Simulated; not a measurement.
# FeCl2, PBE: a self-consistent calculation at fixed positions

Program: an electronic-structure code (development build), plane waves with its own PAW datasets. The cell is a known structure type with other elements put in, then strained and with its atoms displaced. It was generated, and needn't be a real material.

## Input

Lengths are in Å, energies in eV and positions fractional. Keys for the starting density, mixing and convergence are left out.

```yaml
crystal:
  lattice:
    - [1.768433, 3.070781, 0.003411]
    - [-1.770574, 3.072018, 0.00094]
    - [0.004129, 0.004197, 5.918057]
  atoms:
    - { symbol: Fe, position: [0.973864, 0.015952, 0.968884] }
    - { symbol: Cl, position: [0.331931, 0.279906, 0.248407] }
    - { symbol: Cl, position: [0.735978, 0.606378, 0.775089] }
kpoints:
  mp_grid: { grid: [6, 6, 3], shift: [0.0, 0.5, 0.5] }
magnetization:
  spin_polarized: false
scf:
  occupations: { method: gaussian, width: 0.0903 }
  lower_state_search: "off"
hamiltonian:
  pseudopotentials: { kind: paw }
  xc: pbe
basis:
  ecutwfc: 420
```

## Result

- Free energy: -6640.0396 eV per cell, -2213.3465 eV per atom (its zero depends on the PAW datasets)
- Energy extrapolated to zero smearing: -6640.0395 eV per cell
- Valence electrons: 30
- k-points at the start of the run: 54
- Spin: not polarised

Electrons near each atom are the smooth valence density's integral over a sphere (radii in Å: Fe 1.40, Cl 1.28). The spheres may overlap, only waves up to 11 Å⁻¹ are summed, and the values aren't ionic charges.

| Atom | Electrons |
|---|---|
| Fe 1 | 15.48 |
| Cl 2 | 6.13 |
| Cl 3 | 6.29 |

Long-wave Fourier components of the smooth valence density, as the integral over the cell of the density times exp(-iG·r), in electrons:

| h k l | d, Å | Re | Im |
|---|---|---|---|
| 0 0 1 | 5.918 | 15.1 | 2.66 |
| 1 1 0 | 3.071 | 6.82 | 0.05 |
| 0 1 0 | 3.067 | 8.01 | -2.48 |
| 1 0 0 | 3.066 | 9.28 | 2.35 |
| 0 0 2 | 2.959 | 3.82 | 5.36 |
| 1 1 1 | 2.728 | 14.5 | 3.09 |
| 1 1 -1 | 2.724 | 5.99 | -2.50 |
| 1 0 1 | 2.724 | 4.44 | 5.51 |
| 0 1 -1 | 2.724 | 14.6 | -1.21 |
| 0 1 1 | 2.723 | 5.60 | -0.51 |
| 1 0 -1 | 2.720 | 16.2 | -1.11 |
| 1 1 2 | 2.132 | 10.6 | 3.94 |
| 1 0 2 | 2.131 | 7.92 | 4.64 |
| 0 1 -2 | 2.130 | 9.84 | -3.20 |

This state isn't known to be the ground state. Spin polarisation was switched off, and a magnetic state may lie much lower.
